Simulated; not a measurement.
# N3H8MnCl2, r2SCAN: a self-consistent calculation at fixed positions

Program: an electronic-structure code (development build), plane waves with its own PAW datasets. The cell is a crystal's, with a point defect. It was generated, and needn't be a real material.

## Input

Lengths are in Å, energies in eV and positions fractional. Keys for the starting density, mixing and convergence are left out.

```yaml
crystal:
  lattice:
    - [4.667814, 4.053764, 0.034643]
    - [4.781823, -4.183001, -0.046727]
    - [1.198623, -0.058313, -4.191578]
  atoms:
    - { symbol: "N", position: [0.256649, 0.858296, 0.581841] }
    - { symbol: "N", position: [0.742094, 0.142563, 0.378541] }
    - { symbol: "N", position: [0.868061, 0.253152, 0.597105] }
    - { symbol: H, position: [0.343817, 0.985437, 0.460638] }
    - { symbol: H, position: [0.003978, 0.693772, 0.509561] }
    - { symbol: H, position: [0.665604, 0.998447, 0.529097] }
    - { symbol: H, position: [0.007366, 0.333902, 0.488908] }
    - { symbol: Mn, position: [0.008258, 0.010149, 0.989438] }
    - { symbol: Cl, position: [0.266215, 0.287009, 0.001331] }
    - { symbol: Cl, position: [0.714755, 0.714208, 0.035922] }
    - { symbol: H, position: [0.373413, 0.716868, 0.743653] }
    - { symbol: H, position: [0.273772, 0.645974, 0.294872] }
    - { symbol: H, position: [0.612199, 0.279844, 0.313173] }
    - { symbol: H, position: [0.722725, 0.345726, 0.691946] }
kpoints:
  mp_grid: { grid: [3, 3, 4], shift: [0.5, 0.0, 0.5] }
magnetization:
  spin_polarized: false
scf:
  occupations: { method: fermi_dirac, width: 0.0279 }
  lower_state_search: "off"
hamiltonian:
  pseudopotentials: { kind: paw }
  xc: r2scan
basis:
  ecutwfc: 500
```

## Result

- Free energy: -7347.9539 eV per cell, -524.8539 eV per atom (its zero depends on the PAW datasets)
- Energy extrapolated to zero smearing: -7347.9515 eV per cell
- Valence electrons: 52
- k-points at the start of the run: 18
- Spin: not polarised

Electrons near each atom are the smooth valence density's integral over a sphere (radii in Å: N 1.02, H 0.66, Mn 1.40, Cl 1.28). The spheres may overlap, only waves up to 11 Å⁻¹ are summed, and the values aren't ionic charges.

| Atom | Electrons |
|---|---|
| N 1 | 4.87 |
| N 2 | 5.03 |
| N 3 | 5.15 |
| H 4 | 0.95 |
| H 5 | 0.40 |
| H 6 | 0.80 |
| H 7 | 0.89 |
| Mn 8 | 13.84 |
| Cl 9 | 6.17 |
| Cl 10 | 6.12 |
| H 11 | 0.63 |
| H 12 | 0.40 |
| H 13 | 0.77 |
| H 14 | 0.86 |

Long-wave Fourier components of the smooth valence density, as its integral over the cell times exp(-iG·r), in electrons:

| h k l | d, Å | Re | Im |
|---|---|---|---|
| 0 1 0 | 6.164 | 16.0 | -5.16 |
| 1 0 0 | 6.037 | 13.5 | 2.32 |
| 1 1 0 | 4.540 | 13.0 | -4.73 |
| 0 0 1 | 4.189 | 8.58 | 1.23 |
| 1 -1 0 | 4.117 | 8.99 | 3.37 |
| 0 1 1 | 3.845 | 4.66 | 2.44 |
| 1 0 1 | 3.751 | 11.3 | 0.00 |
| 1 1 1 | 3.616 | 2.12 | 3.50 |
| 1 0 -1 | 3.198 | 4.38 | -4.68 |
| 0 1 -1 | 3.179 | 5.70 | 1.12 |
| 0 2 0 | 3.082 | -2.06 | -1.01 |
| 2 0 0 | 3.018 | -3.81 | 1.42 |
| 1 -1 -1 | 2.966 | 23.8 | 0.35 |
| 1 -1 1 | 2.908 | 24.9 | -1.57 |

This state isn't known to be the ground state.
